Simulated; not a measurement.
# Pb2O2Yb6, PBE: a self-consistent calculation at fixed positions

Program: an electronic-structure code (development build), plane waves with its own PAW datasets. The cell is strained, with displaced atoms. It was generated, and needn't be a real material.

## Input

Lengths are in Å, energies in eV and positions fractional. Keys for the starting density, mixing and convergence are left out.

```yaml
crystal:
  lattice:
    - [4.774774, 0.000766, -4.810472]
    - [0.016941, 4.907399, 0.016174]
    - [4.922889, 0.033115, 4.958587]
  atoms:
    - { symbol: Pb, position: [0.00191, 0.003415, 0.996354] }
    - { symbol: Pb, position: [0.507773, 0.994052, 0.504402] }
    - { symbol: O, position: [0.988981, 0.505407, 0.499116] }
    - { symbol: O, position: [0.511257, 0.500096, 0.005318] }
    - { symbol: Yb, position: [0.244333, 0.51551, 0.748889] }
    - { symbol: Yb, position: [0.748128, 0.489107, 0.251642] }
    - { symbol: Yb, position: [0.002969, 0.989745, 0.494445] }
    - { symbol: Yb, position: [0.507377, 0.006188, 0.001022] }
    - { symbol: Yb, position: [0.249659, 0.496051, 0.257119] }
    - { symbol: Yb, position: [0.753661, 0.509502, 0.742707] }
kpoints:
  mp_grid: { grid: [3, 4, 3], shift: [0.5, 0.0, 0.5] }
magnetization:
  spin_polarized: false
scf:
  occupations: { method: fermi_dirac }
  lower_state_search: "off"
hamiltonian:
  pseudopotentials: { kind: paw }
  xc: pbe
basis:
  ecutwfc: 420
```

## Result

- Free energy: -107727.3651 eV per cell, -10772.7365 eV per atom (its zero depends on the PAW datasets)
- Energy extrapolated to zero smearing: -107727.1944 eV per cell
- Valence electrons: 184
- k-points at the start of the run: 19
- Spin: not polarised

Electrons near each atom are the smooth valence density's integral over a sphere (radii in Å: Pb 1.40, O 0.95, Yb 1.40). The spheres may overlap, only waves up to 11 Å⁻¹ are summed, and the values aren't ionic charges.

| Atom | Electrons |
|---|---|
| Pb 1 | 12.16 |
| Pb 2 | 12.16 |
| O 3 | 5.67 |
| O 4 | 5.64 |
| Yb 5 | 22.09 |
| Yb 6 | 22.13 |
| Yb 7 | 22.11 |
| Yb 8 | 22.08 |
| Yb 9 | 22.09 |
| Yb 10 | 22.12 |

Long-wave Fourier components of the smooth valence density, as its integral over the cell times exp(-iG·r), in electrons:

| h k l | d, Å | Re | Im |
|---|---|---|---|
| 0 0 1 | 6.987 | -2.36 | -0.51 |
| 1 0 0 | 6.778 | 1.11 | 1.87 |
| 0 1 0 | 4.907 | -29.4 | 2.19 |
| 1 0 -1 | 4.883 | -29.5 | -0.33 |
| 1 0 1 | 4.847 | -29.4 | 1.49 |
| 0 1 1 | 4.034 | -2.65 | -2.77 |
| 0 1 -1 | 3.998 | 6.79 | -2.72 |
| 1 1 0 | 3.975 | 0.66 | 1.79 |
| 1 -1 0 | 3.974 | -2.46 | -1.56 |
| 0 0 2 | 3.493 | -8.47 | 0.73 |
| 1 -1 -1 | 3.473 | -8.64 | 2.98 |
| 1 1 1 | 3.460 | -8.43 | -1.80 |
| 1 1 -1 | 3.450 | -8.48 | 2.21 |
| 1 -1 1 | 3.437 | -8.58 | -0.59 |

This state isn't known to be the ground state.
